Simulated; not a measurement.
# Al8As7Ge, LDA: a self-consistent calculation at fixed positions

Program: an electronic-structure code (development build), plane waves with its own PAW datasets. The cell is a crystal's, with a point defect. It was generated, and needn't be a real material.

## Input

Lengths are in Å, energies in eV and positions fractional. Keys for the starting density, mixing and convergence are left out.

```yaml
crystal:
  lattice:
    - [0.0, 5.74208133, 5.74208133]
    - [5.74208133, 0.0, 5.74208133]
    - [5.74208133, 5.74208133, 0.0]
  atoms:
    - { symbol: Al, position: [0.0, 0.0, 0.0], spin: 1.78 }
    - { symbol: Al, position: [0.0, 0.0, 0.5], spin: 1.78 }
    - { symbol: Al, position: [0.0, 0.5, 0.0], spin: 1.78 }
    - { symbol: Al, position: [0.020059892, 0.493313369, 0.493313369], spin: 1.78 }
    - { symbol: Al, position: [0.5, 0.0, 0.0], spin: 1.78 }
    - { symbol: Al, position: [0.493313369, 0.020059892, 0.493313369], spin: 1.78 }
    - { symbol: Al, position: [0.493313369, 0.493313369, 0.020059892], spin: 1.78 }
    - { symbol: Al, position: [0.493313369, 0.493313369, 0.493313369], spin: 1.78 }
    - { symbol: As, position: [0.125, 0.125, 0.125], spin: 1.78 }
    - { symbol: As, position: [0.125, 0.125, 0.625], spin: 1.78 }
    - { symbol: As, position: [0.125, 0.625, 0.125], spin: 1.78 }
    - { symbol: As, position: [0.125, 0.625, 0.625], spin: 1.78 }
    - { symbol: As, position: [0.625, 0.125, 0.125], spin: 1.78 }
    - { symbol: As, position: [0.625, 0.125, 0.625], spin: 1.78 }
    - { symbol: As, position: [0.625, 0.625, 0.125], spin: 1.78 }
    - { symbol: Ge, position: [0.625, 0.625, 0.625], spin: 1.78 }
kpoints:
  mp_grid: { grid: [3, 3, 3], shift: [0.0, 0.0, 0.0] }
magnetization:
  spin_polarized: true
scf:
  occupations: { method: fermi_dirac, width: 0.0111 }
  lower_state_search: "off"
hamiltonian:
  pseudopotentials: { kind: paw }
  xc: lda
basis:
  ecutwfc: 420
```

## Result

- Free energy: -41739.5097 eV per cell, -2608.7194 eV per atom (its zero depends on the PAW datasets)
- Valence electrons: 143
- Spin: collinear
- Total spin moment of the cell: about -0.4 μB

Electrons near each atom are the smooth valence density's integral over a sphere (radii in Å: Al 1.40, As 1.40, Ge 1.40). The spheres may overlap, only waves up to 11 Å⁻¹ are summed, and the values aren't ionic charges. The spin moments are the program's own, from other spheres that don't overlap.

| Atom | Electrons | Spin moment, μB |
|---|---|---|
| Al 1 | 2.11 | 0.00 |
| Al 2 | 2.11 | 0.00 |
| Al 3 | 2.11 | 0.00 |
| Al 4 | 2.16 | -0.01 |
| Al 5 | 2.11 | 0.00 |
| Al 6 | 2.16 | -0.01 |
| Al 7 | 2.16 | -0.01 |
| Al 8 | 2.16 | -0.01 |
| As 9 | 14.29 | 0.00 |
| As 10 | 14.29 | -0.01 |
| As 11 | 14.29 | -0.01 |
| As 12 | 14.29 | -0.01 |
| As 13 | 14.29 | -0.01 |
| As 14 | 14.29 | -0.01 |
| As 15 | 14.29 | -0.01 |
| Ge 16 | 12.94 | -0.09 |

Long-wave Fourier components of the smooth valence density, as its integral over the cell times exp(-iG·r), in electrons:

| h k l | d, Å | Re | Im |
|---|---|---|---|
| 1 1 1 | 6.630 | -0.52 | -1.07 |
| 0 0 1 | 6.630 | 0.52 | -1.07 |
| 0 1 0 | 6.630 | 0.52 | -1.07 |
| 1 0 0 | 6.630 | 0.52 | -1.07 |
| 0 1 1 | 5.742 | 0.00 | 1.32 |
| 1 0 1 | 5.742 | 0.00 | 1.32 |
| 1 1 0 | 5.742 | 0.00 | 1.32 |
| 1 1 2 | 4.060 | 0.65 | 0.00 |
| 1 2 1 | 4.060 | 0.65 | 0.00 |
| 1 -1 0 | 4.060 | -0.65 | 0.00 |
| 2 1 1 | 4.060 | 0.65 | 0.00 |
| 0 1 -1 | 4.060 | -0.65 | 0.00 |
| 1 0 -1 | 4.060 | -0.65 | 0.00 |
| 0 1 2 | 3.463 | -0.41 | -0.47 |

This state isn't known to be the ground state.
